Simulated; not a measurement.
# Bi2Er2, PBE: a self-consistent calculation at fixed positions

Program: an electronic-structure code (development build), plane waves with its own PAW datasets. The cell is disordered. It was generated, and needn't be a real material.

## Input

Lengths are in Å, energies in eV and positions fractional. Keys for the starting density, mixing and convergence are left out.

```yaml
crystal:
  lattice:
    - [5.399786, 0.340195, -0.223091]
    - [-0.567513, 4.575702, -0.349232]
    - [1.049987, 0.621313, 4.807579]
  atoms:
    - { symbol: Bi, position: [0.117958, 0.987211, 0.731497] }
    - { symbol: Bi, position: [0.613283, 0.953238, 0.056857] }
    - { symbol: Er, position: [0.212192, 0.420405, 0.200577] }
    - { symbol: Er, position: [0.64775, 0.470695, 0.615429] }
kpoints:
  mp_grid: { grid: [4, 4, 4], shift: [0.0, 0.0, 0.5] }
magnetization:
  spin_polarized: false
scf:
  occupations: { method: fermi_dirac }
  lower_state_search: "off"
hamiltonian:
  pseudopotentials: { kind: paw }
  xc: pbe
basis:
  ecutwfc: 420
```

## Result

- Free energy: -48967.0773 eV per cell, -12241.7693 eV per atom (its zero depends on the PAW datasets)
- Energy extrapolated to zero smearing: -48966.5341 eV per cell
- Valence electrons: 74
- k-points at the start of the run: 32
- Spin: not polarised

Electrons near each atom are the smooth valence density's integral over a sphere (radii in Å: Bi 1.40, Er 1.40). The spheres may overlap, only waves up to 11 Å⁻¹ are summed, and the values aren't ionic charges.

| Atom | Electrons |
|---|---|
| Bi 1 | 12.95 |
| Bi 2 | 13.01 |
| Er 3 | 20.04 |
| Er 4 | 20.01 |

Long-wave Fourier components of the smooth valence density, as its integral over the cell times exp(-iG·r), in electrons:

| h k l | d, Å | Re | Im |
|---|---|---|---|
| 1 0 0 | 5.317 | -7.09 | -3.50 |
| 0 0 1 | 4.877 | 1.37 | 2.13 |
| 0 1 0 | 4.614 | -11.5 | -7.78 |
| 1 0 1 | 3.969 | -14.8 | -8.47 |
| 1 -1 0 | 3.598 | 12.8 | 2.18 |
| 0 1 1 | 3.413 | 9.24 | 10.9 |
| 1 1 0 | 3.381 | -0.10 | -0.85 |
| 1 0 -1 | 3.308 | 15.6 | -6.96 |
| 0 1 -1 | 3.293 | 18.9 | -6.34 |
| 1 -1 1 | 3.036 | 22.1 | 28.7 |
| 1 1 1 | 2.983 | 4.25 | 39.2 |
| 1 -1 -1 | 2.773 | -35.9 | 12.8 |
| 2 0 0 | 2.659 | -14.1 | -32.8 |
| 1 1 -1 | 2.612 | -36.6 | -9.55 |

This state isn't known to be the ground state.
